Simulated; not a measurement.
# K2Nd2S4, r2SCAN: a self-consistent calculation at fixed positions

Program: an electronic-structure code (development build), plane waves with its own PAW datasets. The cell is a slab in vacuum. It was generated, and needn't be a real material.

## Input

Lengths are in Å, energies in eV and positions fractional. Keys for the starting density, mixing and convergence are left out.

```yaml
crystal:
  lattice:
    - [4.002611, 0.0, 0.0]
    - [2.095346, 7.30557, 0.0]
    - [0.0, 0.0, 23.12093995]
  atoms:
    - { symbol: K, position: [0.854138, 0.97274, 0.4004489] }
    - { symbol: K, position: [0.440291, 0.867343, 0.55488287] }
    - { symbol: Nd, position: [0.148724, 0.403963, 0.48177781] }
    - { symbol: Nd, position: [0.757241, 0.309061, 0.63236789] }
    - { symbol: S, position: [0.525247, 0.649105, 0.43936496] }
    - { symbol: S, position: [0.105038, 0.551645, 0.59140847] }
    - { symbol: S, position: [0.17754, 0.283632, 0.36763211] }
    - { symbol: S, position: [0.790056, 0.189084, 0.52011593] }
kpoints:
  mp_grid: { grid: [5, 3, 1], shift: [0.0, 0.0, 0.0] }
magnetization:
  spin_polarized: false
scf:
  occupations: { method: fermi_dirac, width: 0.1472 }
hamiltonian:
  pseudopotentials: { kind: paw }
  xc: r2scan
efield:
  axis: 3
  dipole_correction: true
basis:
  ecutwfc: 500
```

## Result

- Free energy: -21403.9635 eV per cell, -2675.4954 eV per atom (its zero depends on the PAW datasets)
- Energy extrapolated to zero smearing: -21403.3269 eV per cell
- Valence electrons: 70
- k-points at the start of the run: 8
- Spin: not polarised

Electrons near each atom are the smooth valence density's integral over a sphere (radii in Å: K 1.40, Nd 1.40, S 1.32). The spheres may overlap, only waves up to 11 Å⁻¹ are summed, and the values aren't ionic charges.

| Atom | Electrons |
|---|---|
| K 1 | 7.84 |
| K 2 | 7.86 |
| Nd 3 | 11.51 |
| Nd 4 | 11.52 |
| S 5 | 5.24 |
| S 6 | 5.37 |
| S 7 | 5.07 |
| S 8 | 5.46 |

Long-wave Fourier components of the smooth valence density, as the integral over the cell of the density times exp(-iG·r), in electrons:

| h k l | d, Å | Re | Im |
|---|---|---|---|
| 0 0 1 | 23.121 | -58.8 | 3.66 |
| 0 0 2 | 11.560 | 32.4 | -4.29 |
| 0 0 3 | 7.707 | -5.61 | 1.65 |
| 0 1 0 | 7.306 | -8.61 | -14.8 |
| 0 1 1 | 6.966 | 10.8 | 5.28 |
| 0 1 -1 | 6.966 | 3.87 | 15.6 |
| 0 1 2 | 6.176 | -8.83 | 5.54 |
| 0 1 -2 | 6.176 | -0.47 | -7.52 |
| 0 0 4 | 5.780 | -9.07 | 1.91 |
| 0 1 3 | 5.302 | 4.16 | -8.27 |
| 0 1 -3 | 5.302 | 1.25 | -2.80 |
| 0 0 5 | 4.624 | 9.34 | -3.67 |
| 0 1 4 | 4.533 | -0.16 | -0.67 |
| 0 1 -4 | 4.533 | -5.89 | 8.51 |

This state isn't known to be the ground state. Spin polarisation was switched off, and a magnetic state may lie much lower.
